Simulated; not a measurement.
# Zn2P2Ca, a composed functional: a self-consistent calculation at fixed positions

Program: an electronic-structure code (development build), plane waves with its own PAW datasets. The cell matches entry 7221217 of the Crystallography Open Database, at 1.000 times its volume per atom.

## Input

Lengths are in Å, energies in eV and positions fractional. Keys for the starting density, mixing and convergence are left out.

```yaml
crystal:
  lattice:
    - [4.03769107, 0.0, 0.0]
    - [-2.01884553, 3.49674246, 0.0]
    - [0.0, 0.0, 6.83547701]
  atoms:
    - { symbol: Zn, position: [0.3333, 0.6667, 0.6318] }
    - { symbol: Zn, position: [0.6667, 0.3333, 0.3682] }
    - { symbol: P, position: [0.3333, 0.6667, 0.2606] }
    - { symbol: P, position: [0.6667, 0.3333, 0.7394] }
    - { symbol: Ca, position: [0.0, 0.0, 0.0] }
kpoints:
  mp_grid: { grid: [5, 5, 3], shift: [0.0, 0.0, 0.0] }
magnetization:
  spin_polarized: false
scf:
  occupations: { method: fermi_dirac }
  lower_state_search: "off"
hamiltonian:
  pseudopotentials: { kind: paw }
  xc: { exchange: rpbe, correlation: lyp }
basis:
  ecutwfc: 420
```

## Result

- Free energy: -9994.8581 eV per cell, -1998.9716 eV per atom (its zero depends on the PAW datasets)
- Energy extrapolated to zero smearing: -9994.8578 eV per cell
- Valence electrons: 44
- k-points at the start of the run: 24
- Spin: not polarised

Electrons near each atom are the smooth valence density's integral over a sphere (radii in Å: Zn 1.40, P 1.39, Ca 1.40). The spheres may overlap, only waves up to 11 Å⁻¹ are summed, and the values aren't ionic charges.

| Atom | Electrons |
|---|---|
| Zn 1 | 11.33 |
| Zn 2 | 11.33 |
| P 3 | 4.68 |
| P 4 | 4.68 |
| Ca 5 | 8.46 |

Long-wave Fourier components of the smooth valence density, as its integral over the cell times exp(-iG·r), in electrons:

| h k l | d, Å | Re | Im |
|---|---|---|---|
| 0 0 1 | 6.835 | -6.84 | 0.00 |
| 1 -1 0 | 3.497 | -5.30 | 0.00 |
| 1 0 0 | 3.497 | -5.29 | 0.00 |
| 0 1 0 | 3.497 | -5.29 | 0.00 |
| 0 0 2 | 3.418 | -0.10 | 0.00 |
| 1 -1 1 | 3.113 | 4.24 | 0.00 |
| 1 -1 -1 | 3.113 | 19.2 | 0.00 |
| 0 1 1 | 3.113 | 4.23 | 0.00 |
| 0 1 -1 | 3.113 | 19.2 | 0.00 |
| 1 0 1 | 3.113 | 19.2 | 0.00 |
| 1 0 -1 | 3.113 | 4.23 | 0.00 |
| 1 -1 2 | 2.444 | 18.9 | 0.00 |
| 1 -1 -2 | 2.444 | -6.33 | 0.00 |
| 0 1 2 | 2.444 | 18.9 | 0.00 |

This state isn't known to be the ground state.
